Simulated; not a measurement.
# Mn, PBE: a self-consistent calculation at fixed positions

Program: an electronic-structure code (development build), plane waves with its own PAW datasets. The system is an isolated atom, molecule or cluster in a periodic box.

## Input

Lengths are in Å, energies in eV and positions fractional. Keys for the starting density, mixing and convergence are left out.

```yaml
crystal:
  lattice:
    - [9.390547, 0.0, 0.0]
    - [0.0, 8.998136, 0.0]
    - [0.0, 0.0, 9.392802]
  atoms:
    - { symbol: Mn, position: [0.5, 0.5, 0.5], spin: 5.0 }
kpoints:
  mp_grid: { grid: [1, 1, 1], shift: [0.0, 0.0, 0.0] }
magnetization:
  spin_polarized: true
scf:
  occupations: { method: gaussian, width: 0.1367 }
hamiltonian:
  pseudopotentials: { kind: paw }
  xc: pbe
basis:
  ecutwfc: 420
```

## Result

- Free energy: -3894.9738 eV per cell, -3894.9738 eV per atom (its zero depends on the PAW datasets)
- Energy extrapolated to zero smearing: -3894.9736 eV per cell
- Valence electrons: 15
- k-points at the start of the run: 1
- Spin: collinear
- Total spin moment of the cell: about 5.0 μB

Electrons near each atom are the smooth valence density's integral over a sphere (radii in Å: Mn 1.40). The spheres may overlap, only waves up to 11 Å⁻¹ are summed, and the values aren't ionic charges. The spin moments are the program's own, from other spheres that don't overlap.

| Atom | Electrons | Spin moment, μB |
|---|---|---|
| Mn 1 | 13.53 | 5.01 |

Long-wave Fourier components of the smooth valence density, as its integral over the cell times exp(-iG·r), in electrons:

| h k l | d, Å | Re | Im |
|---|---|---|---|
| 0 0 1 | 9.393 | -14.2 | 0.00 |
| 1 0 0 | 9.390 | -14.2 | 0.00 |
| 0 1 0 | 8.998 | -14.2 | 0.00 |
| 1 0 1 | 6.641 | 13.5 | 0.00 |
| 1 0 -1 | 6.641 | 13.5 | 0.00 |
| 0 1 1 | 6.498 | 13.5 | 0.00 |
| 0 1 -1 | 6.498 | 13.5 | 0.00 |
| 1 1 0 | 6.497 | 13.5 | 0.00 |
| 1 -1 0 | 6.497 | 13.5 | 0.00 |
| 1 1 1 | 5.343 | -12.9 | 0.00 |
| 1 1 -1 | 5.343 | -12.9 | 0.00 |
| 1 -1 1 | 5.343 | -12.9 | 0.00 |
| 1 -1 -1 | 5.343 | -12.9 | 0.00 |
| 0 0 2 | 4.696 | 12.4 | 0.00 |

This state isn't known to be the ground state.
